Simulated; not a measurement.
# Ba2FeCO5Cl, PBE +U: a self-consistent calculation at fixed positions

Program: an electronic-structure code (development build), plane waves with its own PAW datasets. The cell is a crystal's, with a point defect. It was generated, and needn't be a real material.

## Input

Lengths are in Å, energies in eV and positions fractional. Keys for the starting density, mixing and convergence are left out.

```yaml
crystal:
  lattice:
    - [0.058752, 4.182305, 4.24955]
    - [4.344839, 0.032878, 4.275425]
    - [4.340948, 4.204288, 0.03677]
  atoms:
    - { symbol: Ba, position: [0.267678, 0.232411, 0.230492] }
    - { symbol: Ba, position: [0.74257, 0.748962, 0.751873] }
    - { symbol: Fe, position: [0.502136, 0.495767, 0.496411] }
    - { symbol: C, position: [0.005459, 0.9937, 0.994561] }
    - { symbol: O, position: [0.770976, 0.219013, 0.262416] }
    - { symbol: O, position: [0.270389, 0.767417, 0.239382] }
    - { symbol: Cl, position: [0.265563, 0.717004, 0.715587] }
    - { symbol: O, position: [0.766151, 0.264833, 0.754393] }
    - { symbol: O, position: [0.238458, 0.268467, 0.735978] }
    - { symbol: O, position: [0.726691, 0.744278, 0.262329] }
kpoints:
  mp_grid: { grid: [4, 4, 4], shift: [0.0, 0.0, 0.5] }
magnetization:
  spin_polarized: false
scf:
  occupations: { method: gaussian, width: 0.1599 }
  lower_state_search: "off"
hamiltonian:
  pseudopotentials: { kind: paw }
  xc: pbe
  hubbard:
    projectors: all-electron-ortho-atomic
    sites: [{ species: Fe, l: d, u_eff: 5.05 }]
basis:
  ecutwfc: 420
```

## Result

- Free energy: -20536.4331 eV per cell, -2053.6433 eV per atom (its zero depends on the PAW datasets)
- Energy extrapolated to zero smearing: -20536.3741 eV per cell
- Valence electrons: 77
- k-points at the start of the run: 32
- Spin: not polarised

Electrons near each atom are the smooth valence density's integral over a sphere (radii in Å: Ba 1.40, Fe 1.40, C 1.06, O 0.95, Cl 1.28). The spheres may overlap, only waves up to 11 Å⁻¹ are summed, and the values aren't ionic charges.

| Atom | Electrons |
|---|---|
| Ba 1 | 7.36 |
| Ba 2 | 7.36 |
| Fe 3 | 16.21 |
| C 4 | 2.87 |
| O 5 | 5.42 |
| O 6 | 5.45 |
| Cl 7 | 6.68 |
| O 8 | 5.43 |
| O 9 | 5.44 |
| O 10 | 5.46 |

Eigenvalues of the Hubbard occupation matrices (for one spin):

- Fe 3 3d: 0.24 0.39 0.61 0.98 0.99

Long-wave Fourier components of the smooth valence density, as its integral over the cell times exp(-iG·r), in electrons:

| h k l | d, Å | Re | Im |
|---|---|---|---|
| 1 1 1 | 4.949 | -13.1 | -0.83 |
| 0 1 0 | 4.898 | -10.8 | -0.25 |
| 0 0 1 | 4.893 | -11.8 | -0.34 |
| 1 0 0 | 4.860 | -12.0 | 0.14 |
| 0 1 1 | 4.313 | 15.9 | -4.36 |
| 1 1 0 | 4.244 | 14.7 | -2.21 |
| 1 0 1 | 4.177 | 14.8 | 1.54 |
| 1 2 1 | 3.047 | 12.4 | -3.75 |
| 1 1 2 | 3.020 | 12.7 | 2.59 |
| 1 0 -1 | 3.003 | 12.2 | -1.89 |
| 1 -1 0 | 2.981 | 12.2 | 2.73 |
| 2 1 1 | 2.980 | 10.6 | 1.84 |
| 0 1 -1 | 2.973 | 10.1 | 2.74 |
| 1 2 2 | 2.610 | -5.96 | 1.34 |

This state isn't known to be the ground state.
